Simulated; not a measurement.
# RbH, PBE: a self-consistent calculation at fixed positions

Program: an electronic-structure code (development build), plane waves with its own PAW datasets. The cell matches entry 9008709 of the Crystallography Open Database, at 1.036 times its volume per atom.

## Input

Lengths are in Å, energies in eV and positions fractional. Keys for the starting density, mixing and convergence are left out.

```yaml
crystal:
  lattice:
    - [0.0, 3.054758, 3.054758]
    - [3.054758, 0.0, 3.054758]
    - [3.054758, 3.054758, 0.0]
  atoms:
    - { symbol: Rb, position: [0.0, 0.0, 0.0] }
    - { symbol: H, position: [0.5, 0.5, 0.5] }
kpoints:
  mp_grid: { grid: [5, 5, 5], shift: [0.0, 0.0, 0.0] }
magnetization:
  spin_polarized: false
scf:
  occupations: { method: fermi_dirac }
  lower_state_search: "off"
hamiltonian:
  pseudopotentials: { kind: paw }
  xc: pbe
basis:
  ecutwfc: 420
```

## Result

- Free energy: -3283.5405 eV per cell, -1641.7703 eV per atom (its zero depends on the PAW datasets)
- Energy extrapolated to zero smearing: -3283.5405 eV per cell
- Valence electrons: 10
- k-points at the start of the run: 10
- Spin: not polarised

Electrons near each atom are the smooth valence density's integral over a sphere (radii in Å: Rb 1.40, H 0.66). The spheres may overlap, only waves up to 11 Å⁻¹ are summed, and the values aren't ionic charges.

| Atom | Electrons |
|---|---|
| Rb 1 | 7.45 |
| H 2 | 0.59 |

Long-wave Fourier components of the smooth valence density, as its integral over the cell times exp(-iG·r), in electrons:

| h k l | d, Å | Re | Im |
|---|---|---|---|
| 1 1 1 | 3.527 | 4.04 | 0.00 |
| 0 0 1 | 3.527 | 4.04 | 0.00 |
| 0 1 0 | 3.527 | 4.04 | 0.00 |
| 1 0 0 | 3.527 | 4.04 | 0.00 |
| 0 1 1 | 3.055 | 5.16 | 0.00 |
| 1 0 1 | 3.055 | 5.16 | 0.00 |
| 1 1 0 | 3.055 | 5.16 | 0.00 |
| 1 1 2 | 2.160 | 2.78 | 0.00 |
| 1 2 1 | 2.160 | 2.78 | 0.00 |
| 1 -1 0 | 2.160 | 2.78 | 0.00 |
| 2 1 1 | 2.160 | 2.78 | 0.00 |
| 0 1 -1 | 2.160 | 2.78 | 0.00 |
| 1 0 -1 | 2.160 | 2.78 | 0.00 |
| 2 2 1 | 1.842 | 1.04 | 0.00 |

This state isn't known to be the ground state.
